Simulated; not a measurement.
# Mo2Ni6, a composed functional: a self-consistent calculation at fixed positions

Program: an electronic-structure code (development build), plane waves with its own PAW datasets. The cell is a known structure type with other elements put in, at an estimated volume. It was generated, and needn't be a real material.

## Input

Lengths are in Å, energies in eV and positions fractional. Keys for the starting density, mixing and convergence are left out.

```yaml
crystal:
  lattice:
    - [5.164412, 0.0, 0.0]
    - [-2.582206, 4.472515, 0.0]
    - [0.0, 0.0, 4.14453]
  atoms:
    - { symbol: Mo, position: [0.3333, 0.6667, 0.25] }
    - { symbol: Mo, position: [0.6666, 0.3333, 0.75] }
    - { symbol: Ni, position: [0.8373, 0.6746, 0.25] }
    - { symbol: Ni, position: [0.1627, 0.8373, 0.75] }
    - { symbol: Ni, position: [0.3254, 0.1627, 0.25] }
    - { symbol: Ni, position: [0.1627, 0.3254, 0.75] }
    - { symbol: Ni, position: [0.8373, 0.1627, 0.25] }
    - { symbol: Ni, position: [0.6746, 0.8373, 0.75] }
kpoints:
  mp_grid: { grid: [2, 2, 3], shift: [0, 0, 0] }
magnetization:
  spin_polarized: false
scf:
  occupations: { method: fermi_dirac }
hamiltonian:
  pseudopotentials: { kind: paw }
  xc: { preset: r2scan0, exx: 0.118 }
basis:
  ecutwfc: 500
```

## Result

The hybrid ran on the mesh above. Its free energy and density were then corrected to a 4×4×4 mesh, by adding the change that an r2SCAN run showed between the two meshes.

- Free energy: -44995.7540 eV per cell, -5624.4693 eV per atom (its zero depends on the PAW datasets)
- Valence electrons: 136
- k-points at the start of the run: 6
- Spin: not polarised

Electrons near each atom are the smooth valence density's integral over a sphere (radii in Å: Mo 1.40, Ni 1.38). The spheres may overlap, only waves up to 11 Å⁻¹ are summed, and the values aren't ionic charges.

| Atom | Electrons |
|---|---|
| Mo 1 | 12.79 |
| Mo 2 | 12.79 |
| Ni 3 | 18.08 |
| Ni 4 | 18.07 |
| Ni 5 | 18.07 |
| Ni 6 | 18.08 |
| Ni 7 | 18.07 |
| Ni 8 | 18.07 |

Long-wave Fourier components of the smooth valence density, as the integral over the cell of the density times exp(-iG·r), in electrons:

| h k l | d, Å | Re | Im |
|---|---|---|---|
| 0 1 0 | 4.473 | 7.99 | 0.00 |
| 1 0 0 | 4.473 | 7.99 | 0.00 |
| 1 -1 0 | 4.473 | 7.99 | 0.00 |
| 0 1 1 | 3.040 | -9.04 | 0.00 |
| 0 1 -1 | 3.040 | 9.04 | 0.00 |
| 1 0 1 | 3.040 | 9.05 | 0.00 |
| 1 0 -1 | 3.040 | -9.05 | 0.00 |
| 1 -1 1 | 3.040 | -9.05 | 0.00 |
| 1 -1 -1 | 3.040 | 9.05 | 0.00 |
| 1 1 0 | 2.582 | -12.3 | 0.00 |
| 1 -2 0 | 2.582 | -12.3 | 0.00 |
| 2 -1 0 | 2.582 | -12.3 | 0.01 |
| 0 2 0 | 2.236 | -39.4 | 0.00 |
| 2 0 0 | 2.236 | -39.4 | 0.00 |

This state isn't known to be the ground state. Spin polarisation was switched off, and a magnetic state may lie much lower.
